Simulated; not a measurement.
# SnSe4Cu2Zn, r2SCAN: a self-consistent calculation at fixed positions

Program: an electronic-structure code (development build), plane waves with its own PAW datasets. The cell is a slab in vacuum. It was generated, and needn't be a real material.

## Input

Lengths are in Å, energies in eV and positions fractional. Keys for the starting density, mixing and convergence are left out.

```yaml
crystal:
  lattice:
    - [5.367063, 0.0, 0.0]
    - [-0.133892, 5.762037, 0.0]
    - [0.0, 0.0, 13.280726]
  atoms:
    - { symbol: Sn, position: [0.677645, 0.686808, 0.152921] }
    - { symbol: Se, position: [0.937773, 0.958349, 0.259252] }
    - { symbol: Se, position: [0.423977, 0.944688, 0.050386] }
    - { symbol: Se, position: [0.414335, 0.434942, 0.259397] }
    - { symbol: Se, position: [0.94225, 0.440206, 0.050301] }
    - { symbol: Cu, position: [0.151303, 0.689799, 0.360306] }
    - { symbol: Cu, position: [0.662272, 0.194685, 0.358613] }
    - { symbol: Zn, position: [0.18069, 0.191708, 0.154017] }
kpoints:
  mp_grid: { grid: [4, 3, 1], shift: [0.5, 0.0, 0.0] }
magnetization:
  spin_polarized: false
scf:
  occupations: { method: fermi_dirac, width: 0.1492 }
  lower_state_search: "off"
hamiltonian:
  pseudopotentials: { kind: paw }
  xc: r2scan
basis:
  ecutwfc: 500
```

## Result

- Free energy: -44538.7213 eV per cell, -5567.3402 eV per atom (its zero depends on the PAW datasets)
- Energy extrapolated to zero smearing: -44538.6860 eV per cell
- Valence electrons: 128
- k-points at the start of the run: 6
- Spin: not polarised

Electrons near each atom are the smooth valence density's integral over a sphere (radii in Å: Sn 1.40, Se 1.40, Cu 1.40, Zn 1.40). The spheres may overlap, only waves up to 11 Å⁻¹ are summed, and the values aren't ionic charges.

| Atom | Electrons |
|---|---|
| Sn 1 | 12.41 |
| Se 2 | 15.24 |
| Se 3 | 15.05 |
| Se 4 | 15.27 |
| Se 5 | 15.05 |
| Cu 6 | 18.23 |
| Cu 7 | 18.27 |
| Zn 8 | 11.56 |

Long-wave Fourier components of the smooth valence density, as its integral over the cell times exp(-iG·r), in electrons:

| h k l | d, Å | Re | Im |
|---|---|---|---|
| 0 0 1 | 13.281 | 18.8 | -90.4 |
| 0 0 2 | 6.640 | -20.5 | -0.53 |
| 0 1 0 | 5.762 | -0.34 | -1.73 |
| 1 0 0 | 5.366 | 1.99 | -1.92 |
| 0 1 1 | 5.286 | -1.73 | 0.31 |
| 0 1 -1 | 5.286 | 1.90 | 0.11 |
| 1 0 1 | 4.975 | -1.68 | -2.54 |
| 1 0 -1 | 4.975 | 0.78 | 0.26 |
| 0 0 3 | 4.427 | 29.7 | -16.2 |
| 0 1 2 | 4.352 | -0.02 | 1.84 |
| 0 1 -2 | 4.352 | -0.90 | 2.01 |
| 1 0 2 | 4.173 | -1.19 | 1.27 |
| 1 0 -2 | 4.173 | 0.59 | -0.75 |
| 1 -1 0 | 3.973 | -12.5 | -4.15 |

This state isn't known to be the ground state.
